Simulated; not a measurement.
# F5Be2K, BLYP: a self-consistent calculation at fixed positions

Program: an electronic-structure code (development build), plane waves with its own PAW datasets. The cell is a known structure type with other elements put in, at an estimated volume, with no exact symmetry. It was generated, and needn't be a real material.

## Input

Lengths are in Å, energies in eV and positions fractional. Keys for the starting density, mixing and convergence are left out.

```yaml
crystal:
  lattice:
    - [3.931366, 2.321187, 0.0]
    - [3.967833, -2.321187, 0.0]
    - [0.105729, -0.034062, -6.057013]
  atoms:
    - { symbol: F, position: [0.323, 0.315, 0.2] }
    - { symbol: F, position: [0.584, 0.916, 0.475] }
    - { symbol: Be, position: [0.695, 0.605, 0.587] }
    - { symbol: F, position: [0.661, 0.673, 0.825] }
    - { symbol: F, position: [0.034, 0.366, 0.533] }
    - { symbol: Be, position: [0.36, 0.26, 0.437] }
    - { symbol: F, position: [0.47, 0.48, 0.53] }
    - { symbol: K, position: [0.0, 0.0, 0.0] }
kpoints:
  mp_grid: { grid: [5, 5, 3], shift: [0.0, 0.0, 0.0] }
magnetization:
  spin_polarized: false
scf:
  occupations: { method: cold, width: 0.108 }
  lower_state_search: "off"
hamiltonian:
  pseudopotentials: { kind: paw }
  xc: blyp
basis:
  ecutwfc: 420
```

## Result

- Free energy: -5794.7285 eV per cell, -724.3411 eV per atom (its zero depends on the PAW datasets)
- Energy extrapolated to zero smearing: -5794.7285 eV per cell
- Valence electrons: 48
- k-points at the start of the run: 38
- Spin: not polarised

Electrons near each atom are the smooth valence density's integral over a sphere (radii in Å: F 0.96, Be 1.31, K 1.40). The spheres may overlap, only waves up to 11 Å⁻¹ are summed, and the values aren't ionic charges.

| Atom | Electrons |
|---|---|
| F 1 | 6.80 |
| F 2 | 6.93 |
| Be 3 | 8.38 |
| F 4 | 6.79 |
| F 5 | 6.92 |
| Be 6 | 8.44 |
| F 7 | 6.92 |
| K 8 | 7.79 |

Long-wave Fourier components of the smooth valence density, as the integral over the cell of the density times exp(-iG·r), in electrons:

| h k l | d, Å | Re | Im |
|---|---|---|---|
| 0 0 1 | 6.057 | -9.33 | 1.34 |
| 0 1 0 | 4.016 | -4.82 | -2.79 |
| 1 0 0 | 3.989 | -6.07 | 0.47 |
| 1 1 0 | 3.949 | -7.15 | -2.56 |
| 0 1 1 | 3.368 | -0.18 | -0.11 |
| 1 0 1 | 3.337 | -0.16 | 0.59 |
| 1 1 1 | 3.335 | 18.1 | 2.80 |
| 0 1 -1 | 3.326 | 17.2 | 6.10 |
| 1 0 -1 | 3.325 | 17.8 | -0.66 |
| 1 1 -1 | 3.282 | -1.16 | -1.26 |
| 0 0 2 | 3.029 | 13.4 | -1.42 |
| 0 1 2 | 2.434 | -4.77 | 3.24 |
| 1 1 2 | 2.424 | 8.52 | -3.53 |
| 1 0 2 | 2.417 | -3.91 | -0.68 |

This state isn't known to be the ground state.
